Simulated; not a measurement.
# Cr5Rh, r2SCAN: a self-consistent calculation at fixed positions

Program: an electronic-structure code (development build), plane waves with its own PAW datasets. The cell is a known structure type with other elements put in, at an estimated volume. It was generated, and needn't be a real material.

## Input

Lengths are in Å, energies in eV and positions fractional. Keys for the starting density, mixing and convergence are left out.

```yaml
crystal:
  lattice:
    - [0.0, 3.262922, 3.262922]
    - [3.262922, 0.0, 3.262922]
    - [3.262922, 3.262922, 0.0]
  atoms:
    - { symbol: Cr, position: [0.625, 0.625, 0.625] }
    - { symbol: Cr, position: [0.125, 0.625, 0.625] }
    - { symbol: Cr, position: [0.625, 0.625, 0.125] }
    - { symbol: Cr, position: [0.625, 0.125, 0.625] }
    - { symbol: Rh, position: [0.0, 0.0, 0.0] }
    - { symbol: Cr, position: [0.25, 0.25, 0.25] }
kpoints:
  mp_grid: { grid: [5, 5, 5], shift: [0.0, 0.0, 0.0] }
magnetization:
  spin_polarized: false
scf:
  occupations: { method: fermi_dirac }
  lower_state_search: "off"
hamiltonian:
  pseudopotentials: { kind: paw }
  xc: r2scan
basis:
  ecutwfc: 500
```

## Result

- Free energy: -23326.5556 eV per cell, -3887.7593 eV per atom (its zero depends on the PAW datasets)
- Energy extrapolated to zero smearing: -23326.4448 eV per cell
- Valence electrons: 87
- k-points at the start of the run: 10
- Spin: not polarised

Electrons near each atom are the smooth valence density's integral over a sphere (radii in Å: Cr 1.40, Rh 1.40). The spheres may overlap, only waves up to 11 Å⁻¹ are summed, and the values aren't ionic charges.

| Atom | Electrons |
|---|---|
| Cr 1 | 14.38 |
| Cr 2 | 14.38 |
| Cr 3 | 14.38 |
| Cr 4 | 14.38 |
| Rh 5 | 16.51 |
| Cr 6 | 13.59 |

Long-wave Fourier components of the smooth valence density, as its integral over the cell times exp(-iG·r), in electrons:

| h k l | d, Å | Re | Im |
|---|---|---|---|
| 0 0 1 | 3.768 | -2.65 | 4.47 |
| 0 1 0 | 3.768 | -2.65 | 4.47 |
| 1 0 0 | 3.768 | -2.65 | 4.47 |
| 1 1 1 | 3.768 | -2.65 | -4.47 |
| 0 1 1 | 3.263 | 1.53 | 0.00 |
| 1 0 1 | 3.263 | 1.53 | 0.00 |
| 1 1 0 | 3.263 | 1.53 | 0.00 |
| 1 2 1 | 2.307 | 15.8 | 0.00 |
| 2 1 1 | 2.307 | 15.8 | 0.00 |
| 0 1 -1 | 2.307 | 15.8 | 0.00 |
| 1 0 -1 | 2.307 | 15.8 | 0.00 |
| 1 1 2 | 2.307 | 15.8 | 0.00 |
| 1 -1 0 | 2.307 | 15.8 | 0.00 |
| 0 1 2 | 1.968 | 15.5 | 15.4 |

This state isn't known to be the ground state.
